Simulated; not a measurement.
# NaCl6YCs2, revPBE: a self-consistent calculation at fixed positions

Program: an electronic-structure code (development build), plane waves with its own PAW datasets. The cell is a known structure type with other elements put in, then strained and with its atoms displaced. It was generated, and needn't be a real material.

## Input

Lengths are in Å, energies in eV and positions fractional. Keys for the starting density, mixing and convergence are left out.

```yaml
crystal:
  lattice:
    - [0.126304, 5.462348, 5.175975]
    - [5.76122, -0.224921, 5.5272]
    - [5.456928, 5.50928, 0.079371]
  atoms:
    - { symbol: Na, position: [0.498478, 0.497028, 0.50007] }
    - { symbol: Cl, position: [0.760527, 0.243461, 0.243911] }
    - { symbol: Cl, position: [0.253432, 0.756042, 0.238872] }
    - { symbol: Cl, position: [0.238352, 0.762234, 0.755087] }
    - { symbol: Cl, position: [0.764322, 0.233934, 0.74796] }
    - { symbol: Cl, position: [0.25568, 0.235413, 0.753313] }
    - { symbol: Cl, position: [0.761893, 0.752319, 0.241303] }
    - { symbol: "Y", position: [0.996035, 0.00187, 0.007205] }
    - { symbol: Cs, position: [0.250226, 0.244731, 0.24993] }
    - { symbol: Cs, position: [0.74581, 0.743853, 0.753023] }
kpoints:
  mp_grid: { grid: [3, 3, 3], shift: [0.5, 0.0, 0.5] }
magnetization:
  spin_polarized: false
scf:
  occupations: { method: gaussian, width: 0.115 }
  lower_state_search: "off"
hamiltonian:
  pseudopotentials: { kind: paw }
  xc: revpbe
basis:
  ecutwfc: 420
```

## Result

- Free energy: -23211.7553 eV per cell, -2321.1755 eV per atom (its zero depends on the PAW datasets)
- Energy extrapolated to zero smearing: -23211.7553 eV per cell
- Valence electrons: 80
- k-points at the start of the run: 14
- Spin: not polarised

Electrons near each atom are the smooth valence density's integral over a sphere (radii in Å: Na 1.40, Cl 1.28, Y 1.40, Cs 1.40). The spheres may overlap, only waves up to 11 Å⁻¹ are summed, and the values aren't ionic charges.

| Atom | Electrons |
|---|---|
| Na 1 | 8.23 |
| Cl 2 | 6.25 |
| Cl 3 | 6.24 |
| Cl 4 | 6.24 |
| Cl 5 | 6.24 |
| Cl 6 | 6.27 |
| Cl 7 | 6.27 |
| Y 8 | 8.76 |
| Cs 9 | 6.69 |
| Cs 10 | 6.69 |

Long-wave Fourier components of the smooth valence density, as its integral over the cell times exp(-iG·r), in electrons:

| h k l | d, Å | Re | Im |
|---|---|---|---|
| 0 1 0 | 6.670 | 3.00 | -0.20 |
| 1 1 1 | 6.321 | 1.39 | -0.48 |
| 0 0 1 | 6.193 | 1.97 | -0.32 |
| 1 0 0 | 6.113 | 1.90 | 0.07 |
| 1 0 1 | 5.591 | 15.4 | -0.34 |
| 0 1 1 | 5.531 | 15.4 | 1.03 |
| 1 1 0 | 5.295 | 15.4 | -0.51 |
| 1 -1 0 | 3.990 | 13.7 | -0.30 |
| 1 2 1 | 3.983 | 13.5 | 1.12 |
| 0 1 -1 | 3.940 | 13.5 | 0.46 |
| 1 1 2 | 3.876 | 13.3 | -0.37 |
| 2 1 1 | 3.756 | 13.0 | 1.47 |
| 1 0 -1 | 3.684 | 12.9 | 0.47 |
| 1 -1 1 | 3.453 | -0.74 | 0.04 |

This state isn't known to be the ground state.
